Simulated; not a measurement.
# W4Se8, r2SCAN: a self-consistent calculation at fixed positions

Program: an electronic-structure code (development build), plane waves with its own PAW datasets. The cell is a slab in vacuum. It was generated, and needn't be a real material.

## Input

Lengths are in Å, energies in eV and positions fractional. Keys for the starting density, mixing and convergence are left out.

```yaml
crystal:
  lattice:
    - [3.193741, 0.0, 0.0]
    - [1.540606, 2.802405, 0.0]
    - [0.0, 0.0, 38.85540398]
  atoms:
    - { symbol: W, position: [0.310074, 0.409218, 0.25883218] }
    - { symbol: W, position: [0.415211, 0.475914, 0.58421511] }
    - { symbol: W, position: [0.705075, 0.663545, 0.42522233] }
    - { symbol: W, position: [0.830421, 0.662748, 0.73683991] }
    - { symbol: Se, position: [0.372512, 0.389047, 0.38554299] }
    - { symbol: Se, position: [0.408577, 0.312331, 0.69773275] }
    - { symbol: Se, position: [0.743876, 0.632095, 0.21875979] }
    - { symbol: Se, position: [0.716183, 0.740583, 0.53671238] }
    - { symbol: Se, position: [0.310954, 0.421626, 0.46822426] }
    - { symbol: Se, position: [0.338324, 0.394739, 0.78124021] }
    - { symbol: Se, position: [0.71375, 0.683913, 0.30116834] }
    - { symbol: Se, position: [0.765797, 0.752863, 0.61991146] }
kpoints:
  mp_grid: { grid: [6, 6, 1], shift: [0.5, 0.5, 0.0] }
magnetization:
  spin_polarized: false
scf:
  occupations: { method: fermi_dirac }
  lower_state_search: "off"
hamiltonian:
  pseudopotentials: { kind: paw }
  xc: r2scan
efield:
  axis: 3
  dipole_correction: true
basis:
  ecutwfc: 500
```

## Result

- Free energy: -85415.1313 eV per cell, -7117.9276 eV per atom (its zero depends on the PAW datasets)
- Energy extrapolated to zero smearing: -85415.1263 eV per cell
- Valence electrons: 184
- k-points at the start of the run: 18
- Spin: not polarised

Electrons near each atom are the smooth valence density's integral over a sphere (radii in Å: W 1.40, Se 1.40). The spheres may overlap, only waves up to 11 Å⁻¹ are summed, and the values aren't ionic charges.

| Atom | Electrons |
|---|---|
| W 1 | 12.95 |
| W 2 | 12.96 |
| W 3 | 12.89 |
| W 4 | 12.97 |
| Se 5 | 15.56 |
| Se 6 | 15.62 |
| Se 7 | 15.57 |
| Se 8 | 15.21 |
| Se 9 | 15.39 |
| Se 10 | 15.37 |
| Se 11 | 15.41 |
| Se 12 | 15.83 |

Long-wave Fourier components of the smooth valence density, as its integral over the cell times exp(-iG·r), in electrons:

| h k l | d, Å | Re | Im |
|---|---|---|---|
| 0 0 1 | 38.855 | -85.1 | 1.55 |
| 0 0 2 | 19.428 | -35.0 | -2.80 |
| 0 0 3 | 12.952 | 5.75 | 0.87 |
| 0 0 4 | 9.714 | 34.1 | 3.57 |
| 0 0 5 | 7.771 | 17.7 | -5.13 |
| 0 0 6 | 6.476 | -45.9 | 2.75 |
| 0 0 7 | 5.551 | 11.5 | -1.23 |
| 0 0 8 | 4.857 | 2.01 | 1.71 |
| 0 0 9 | 4.317 | -2.47 | -0.26 |
| 0 0 10 | 3.885 | 23.1 | -2.51 |
| 0 0 11 | 3.532 | -7.10 | 1.33 |
| 0 0 12 | 3.238 | -45.2 | 3.16 |
| 0 0 13 | 2.989 | 47.7 | -4.62 |
| 0 1 0 | 2.802 | -60.6 | 17.3 |

This state isn't known to be the ground state.
